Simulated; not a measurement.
# H3ScY, r2SCAN: a self-consistent calculation at fixed positions

Program: an electronic-structure code (development build), plane waves with its own PAW datasets. The cell is a known structure type with other elements put in, then strained and with its atoms displaced. It was generated, and needn't be a real material.

## Input

Lengths are in Å, energies in eV and positions fractional. Keys for the starting density, mixing and convergence are left out.

```yaml
crystal:
  lattice:
    - [4.00178, 0.027848, 0.009808]
    - [0.027848, 4.020755, 0.008182]
    - [0.009808, 0.008182, 3.96783]
  atoms:
    - { symbol: H, position: [0.962611, 0.4856, 0.489126] }
    - { symbol: H, position: [0.494791, 0.988115, 0.510554] }
    - { symbol: H, position: [0.51653, 0.520254, 0.009971] }
    - { symbol: Sc, position: [0.507168, 0.495871, 0.509159] }
    - { symbol: "Y", position: [0.005254, 0.003183, 0.006151] }
kpoints:
  mp_grid: { grid: [5, 5, 5], shift: [0.5, 0.5, 0.5] }
magnetization:
  spin_polarized: false
scf:
  occupations: { method: fermi_dirac }
  lower_state_search: "off"
hamiltonian:
  pseudopotentials: { kind: paw }
  xc: r2scan
basis:
  ecutwfc: 500
```

## Result

- Free energy: -6049.8997 eV per cell, -1209.9799 eV per atom (its zero depends on the PAW datasets)
- Energy extrapolated to zero smearing: -6049.8373 eV per cell
- Valence electrons: 25
- k-points at the start of the run: 63
- Spin: not polarised

Electrons near each atom are the smooth valence density's integral over a sphere (radii in Å: H 0.66, Sc 1.40, Y 1.40). The spheres may overlap, only waves up to 11 Å⁻¹ are summed, and the values aren't ionic charges.

| Atom | Electrons |
|---|---|
| H 1 | 0.67 |
| H 2 | 0.66 |
| H 3 | 0.66 |
| Sc 4 | 9.76 |
| Y 5 | 8.73 |

Long-wave Fourier components of the smooth valence density, as its integral over the cell times exp(-iG·r), in electrons:

| h k l | d, Å | Re | Im |
|---|---|---|---|
| 0 1 0 | 4.020 | -1.77 | -0.24 |
| 1 0 0 | 4.002 | -1.79 | 0.41 |
| 0 0 1 | 3.968 | -1.78 | 0.13 |
| 1 1 0 | 2.856 | 10.3 | -0.85 |
| 0 1 1 | 2.830 | 10.1 | -0.24 |
| 1 0 1 | 2.824 | 10.1 | -1.09 |
| 0 1 -1 | 2.818 | 10.1 | 0.55 |
| 1 -1 0 | 2.817 | 10.1 | -0.56 |
| 1 0 -1 | 2.811 | 10.0 | 0.07 |
| 1 1 1 | 2.325 | 0.36 | 0.13 |
| 1 1 -1 | 2.311 | 0.39 | -0.08 |
| 1 -1 1 | 2.297 | 0.43 | 0.48 |
| 1 -1 -1 | 2.296 | 0.41 | 0.27 |
| 0 2 0 | 2.010 | 8.49 | 0.14 |

This state isn't known to be the ground state.
